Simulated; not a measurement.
# Zr8O16, PBE +U: a self-consistent calculation at fixed positions

Program: an electronic-structure code (development build), plane waves with its own PAW datasets. The cell is a crystal's, with a point defect. It was generated, and needn't be a real material.

## Input

Lengths are in Å, energies in eV and positions fractional. Keys for the starting density, mixing and convergence are left out.

```yaml
crystal:
  lattice:
    - [0.0, 5.15942196, 5.15942196]
    - [5.15942196, 0.0, 5.15942196]
    - [5.15942196, 5.15942196, 0.0]
  atoms:
    - { symbol: Zr, position: [0.004619541, 0.004619541, 0.004619541] }
    - { symbol: Zr, position: [0.004619541, 0.004619541, 0.486141376] }
    - { symbol: Zr, position: [0.004619541, 0.486141376, 0.004619541] }
    - { symbol: Zr, position: [0.0, 0.5, 0.5] }
    - { symbol: Zr, position: [0.486141376, 0.004619541, 0.004619541] }
    - { symbol: Zr, position: [0.5, 0.0, 0.5] }
    - { symbol: Zr, position: [0.5, 0.5, 0.0] }
    - { symbol: Zr, position: [0.5, 0.5, 0.5] }
    - { symbol: O, position: [0.125, 0.125, 0.125] }
    - { symbol: O, position: [0.125, 0.125, 0.625] }
    - { symbol: O, position: [0.125, 0.625, 0.125] }
    - { symbol: O, position: [0.125, 0.625, 0.625] }
    - { symbol: O, position: [0.625, 0.125, 0.125] }
    - { symbol: O, position: [0.625, 0.125, 0.625] }
    - { symbol: O, position: [0.625, 0.625, 0.125] }
    - { symbol: O, position: [0.625, 0.625, 0.625] }
    - { symbol: O, position: [0.375, 0.375, 0.375] }
    - { symbol: O, position: [0.375, 0.375, 0.875] }
    - { symbol: O, position: [0.375, 0.875, 0.375] }
    - { symbol: O, position: [0.375, 0.875, 0.875] }
    - { symbol: O, position: [0.875, 0.375, 0.375] }
    - { symbol: O, position: [0.875, 0.375, 0.875] }
    - { symbol: O, position: [0.875, 0.875, 0.375] }
    - { symbol: O, position: [0.875, 0.875, 0.875] }
kpoints:
  mp_grid: { grid: [3, 3, 3], shift: [0.0, 0.0, 0.0] }
magnetization:
  spin_polarized: true
  initial_magnetization: 1.0
scf:
  occupations: { method: gaussian, width: 0.02 }
hamiltonian:
  pseudopotentials: { kind: paw }
  xc: pbe
  hubbard:
    projectors: all-electron-ortho-atomic
    sites: [{ species: O, l: p, u_eff: 6.44 }]
basis:
  ecutwfc: 420
total_charge: 1
```

## Result

- Free energy: -42559.4478 eV per cell, -1773.3103 eV per atom (its zero depends on the PAW datasets)
- Energy extrapolated to zero smearing: -42559.4478 eV per cell
- Valence electrons: 191
- k-points at the start of the run: 14 (the crystal's symmetry wasn't imposed)
- Spin: collinear
- Total spin moment of the cell: about 0.9 μB

Electrons near each atom are the smooth valence density's integral over a sphere (radii in Å: Zr 1.40, O 0.95). The spheres may overlap, only waves up to 11 Å⁻¹ are summed, and the values aren't ionic charges. The spin moments are the program's own, from other spheres that don't overlap.

| Atom | Electrons | Spin moment, μB |
|---|---|---|
| Zr 1 | 9.87 | 0.00 |
| Zr 2 | 9.87 | 0.00 |
| Zr 3 | 9.87 | 0.00 |
| Zr 4 | 9.84 | 0.00 |
| Zr 5 | 9.87 | 0.00 |
| Zr 6 | 9.84 | 0.00 |
| Zr 7 | 9.84 | 0.00 |
| Zr 8 | 9.84 | 0.00 |
| O 9 | 5.91 | 0.02 |
| O 10 | 5.83 | 0.00 |
| O 11 | 5.82 | 0.09 |
| O 12 | 5.83 | 0.00 |
| O 13 | 5.83 | 0.00 |
| O 14 | 5.82 | 0.09 |
| O 15 | 5.83 | 0.00 |
| O 16 | 5.84 | 0.00 |
| O 17 | 5.84 | 0.02 |
| O 18 | 5.85 | 0.00 |
| O 19 | 5.85 | 0.00 |
| O 20 | 5.85 | 0.00 |
| O 21 | 5.85 | 0.00 |
| O 22 | 5.85 | 0.00 |
| O 23 | 5.85 | 0.00 |
| O 24 | 5.58 | 0.76 |

Long-wave Fourier components of the smooth valence density, as its integral over the cell times exp(-iG·r), in electrons:

| h k l | d, Å | Re | Im |
|---|---|---|---|
| 0 1 0 | 5.958 | -0.15 | -1.72 |
| 1 0 0 | 5.958 | -0.15 | -1.72 |
| 1 1 1 | 5.958 | 0.15 | -1.72 |
| 0 0 1 | 5.958 | -0.15 | -1.72 |
| 0 1 1 | 5.159 | 0.00 | -2.23 |
| 1 0 1 | 5.159 | 0.00 | -2.09 |
| 1 1 0 | 5.159 | 0.00 | -2.23 |
| 1 -1 0 | 3.648 | -0.11 | 0.00 |
| 0 1 -1 | 3.648 | -0.11 | 0.00 |
| 1 0 -1 | 3.648 | -0.28 | 0.00 |
| 1 1 2 | 3.648 | 0.11 | 0.00 |
| 1 2 1 | 3.648 | 0.28 | 0.00 |
| 2 1 1 | 3.648 | 0.11 | 0.00 |
| 1 -1 1 | 3.111 | -0.03 | -0.44 |

This state isn't known to be the ground state.
